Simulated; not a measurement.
# Ni5Li, PBE: a self-consistent calculation at fixed positions

Program: an electronic-structure code (development build), plane waves with its own PAW datasets. The cell is a known structure type with other elements put in, at an estimated volume. It was generated, and needn't be a real material.

## Input

Lengths are in Å, energies in eV and positions fractional. Keys for the starting density, mixing and convergence are left out.

```yaml
crystal:
  lattice:
    - [2.31962, 4.017698, 0.0]
    - [-2.31962, 4.017698, 0.0]
    - [0.0, 0.0, 3.713526]
  atoms:
    - { symbol: Ni, position: [0.5, 0.5, 0.5] }
    - { symbol: Ni, position: [0.5, 0.0, 0.5] }
    - { symbol: Ni, position: [0.0, 0.5, 0.5] }
    - { symbol: Ni, position: [0.3333, 0.3334, 0.0] }
    - { symbol: Ni, position: [0.6666, 0.6667, 0.0] }
    - { symbol: Li, position: [0.0, 0.0, 0.0] }
kpoints:
  mp_grid: { grid: [5, 5, 5], shift: [0.0, 0.0, 0.5] }
magnetization:
  spin_polarized: false
scf:
  occupations: { method: fermi_dirac }
  lower_state_search: "off"
hamiltonian:
  pseudopotentials: { kind: paw }
  xc: pbe
basis:
  ecutwfc: 420
```

## Result

- Free energy: -29402.1632 eV per cell, -4900.3605 eV per atom (its zero depends on the PAW datasets)
- Energy extrapolated to zero smearing: -29402.0196 eV per cell
- Valence electrons: 93
- k-points at the start of the run: 27
- Spin: not polarised

Electrons near each atom are the smooth valence density's integral over a sphere (radii in Å: Ni 1.38, Li 1.40). The spheres may overlap, only waves up to 11 Å⁻¹ are summed, and the values aren't ionic charges.

| Atom | Electrons |
|---|---|
| Ni 1 | 18.16 |
| Ni 2 | 18.16 |
| Ni 3 | 18.16 |
| Ni 4 | 18.02 |
| Ni 5 | 18.02 |
| Li 6 | 2.74 |

Long-wave Fourier components of the smooth valence density, as its integral over the cell times exp(-iG·r), in electrons:

| h k l | d, Å | Re | Im |
|---|---|---|---|
| 0 1 0 | 4.018 | -28.2 | 0.00 |
| 1 0 0 | 4.018 | -28.2 | 0.00 |
| 1 1 0 | 4.018 | -28.2 | 0.00 |
| 0 0 1 | 3.713 | -12.7 | 0.00 |
| 0 1 1 | 2.727 | 1.74 | 0.00 |
| 0 1 -1 | 2.727 | 1.74 | 0.00 |
| 1 0 1 | 2.727 | 1.74 | 0.00 |
| 1 0 -1 | 2.727 | 1.74 | 0.00 |
| 1 1 1 | 2.727 | 1.75 | 0.00 |
| 1 1 -1 | 2.727 | 1.75 | 0.00 |
| 1 -1 0 | 2.320 | 13.3 | 0.01 |
| 1 2 0 | 2.320 | 13.3 | -0.01 |
| 2 1 0 | 2.320 | 13.3 | 0.01 |
| 0 2 0 | 2.009 | 22.5 | 0.01 |

This state isn't known to be the ground state.
